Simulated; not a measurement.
# RbHgCu3, a composed functional: a self-consistent calculation at fixed positions

Program: an electronic-structure code (development build), plane waves with its own PAW datasets. The cell is a known structure type with other elements put in, at an estimated volume. It was generated, and needn't be a real material.

## Input

Lengths are in Å, energies in eV and positions fractional. Keys for the starting density, mixing and convergence are left out.

```yaml
crystal:
  lattice:
    - [4.542658, 0.0, 0.0]
    - [0.0, 4.542658, 0.0]
    - [0.0, 0.0, 4.542658]
  atoms:
    - { symbol: Rb, position: [0.0, 0.0, 0.0] }
    - { symbol: Hg, position: [0.5, 0.5, 0.5] }
    - { symbol: Cu, position: [0.0, 0.5, 0.5], spin: 1.0 }
    - { symbol: Cu, position: [0.5, 0.0, 0.5], spin: 1.0 }
    - { symbol: Cu, position: [0.5, 0.5, 0.0], spin: 1.0 }
kpoints:
  mp_grid: { grid: [2, 2, 2], shift: [0, 0, 0] }
magnetization:
  spin_polarized: true
scf:
  occupations: { method: cold, width: 0.0464 }
hamiltonian:
  pseudopotentials: { kind: paw }
  xc:
    exchange: pbe
    correlation: pbe
    exx: { coeff: 0.136, omega: 0.111 }
basis:
  ecutwfc: 420
```

## Result

The hybrid ran on the mesh above. Its free energy and density were then corrected to a 4×4×4 mesh, by adding the change that a PBE run showed between the two meshes.

- Free energy: -36953.3113 eV per cell, -7390.6623 eV per atom (its zero depends on the PAW datasets)
- Valence electrons: 86
- Spin: collinear
- Total spin moment of the cell: about 0.0 μB

Electrons near each atom are the smooth valence density's integral over a sphere (radii in Å: Rb 1.40, Hg 1.40, Cu 1.40). The spheres may overlap, only waves up to 11 Å⁻¹ are summed, and the values aren't ionic charges. The spin moments are the program's own, from other spheres that don't overlap.

| Atom | Electrons | Spin moment, μB |
|---|---|---|
| Rb 1 | 7.58 | 0.03 |
| Hg 2 | 19.31 | 0.01 |
| Cu 3 | 18.87 | 0.00 |
| Cu 4 | 18.87 | 0.00 |
| Cu 5 | 18.87 | 0.00 |

Long-wave Fourier components of the smooth valence density, as its integral over the cell times exp(-iG·r), in electrons:

| h k l | d, Å | Re | Im |
|---|---|---|---|
| 0 0 1 | 4.543 | -26.6 | 0.00 |
| 0 1 0 | 4.543 | -26.7 | 0.00 |
| 1 0 0 | 4.543 | -26.7 | 0.00 |
| 0 1 1 | 3.212 | 2.64 | 0.00 |
| 0 1 -1 | 3.212 | 2.64 | 0.00 |
| 1 0 1 | 3.212 | 2.64 | 0.00 |
| 1 0 -1 | 3.212 | 2.64 | 0.00 |
| 1 1 0 | 3.212 | 2.58 | 0.00 |
| 1 -1 0 | 3.212 | 2.58 | 0.00 |
| 1 1 1 | 2.623 | 33.5 | 0.00 |
| 1 1 -1 | 2.623 | 33.5 | 0.00 |
| 1 -1 1 | 2.623 | 33.5 | 0.00 |
| 1 -1 -1 | 2.623 | 33.5 | 0.00 |
| 0 0 2 | 2.271 | 49.4 | 0.00 |

This state isn't known to be the ground state.
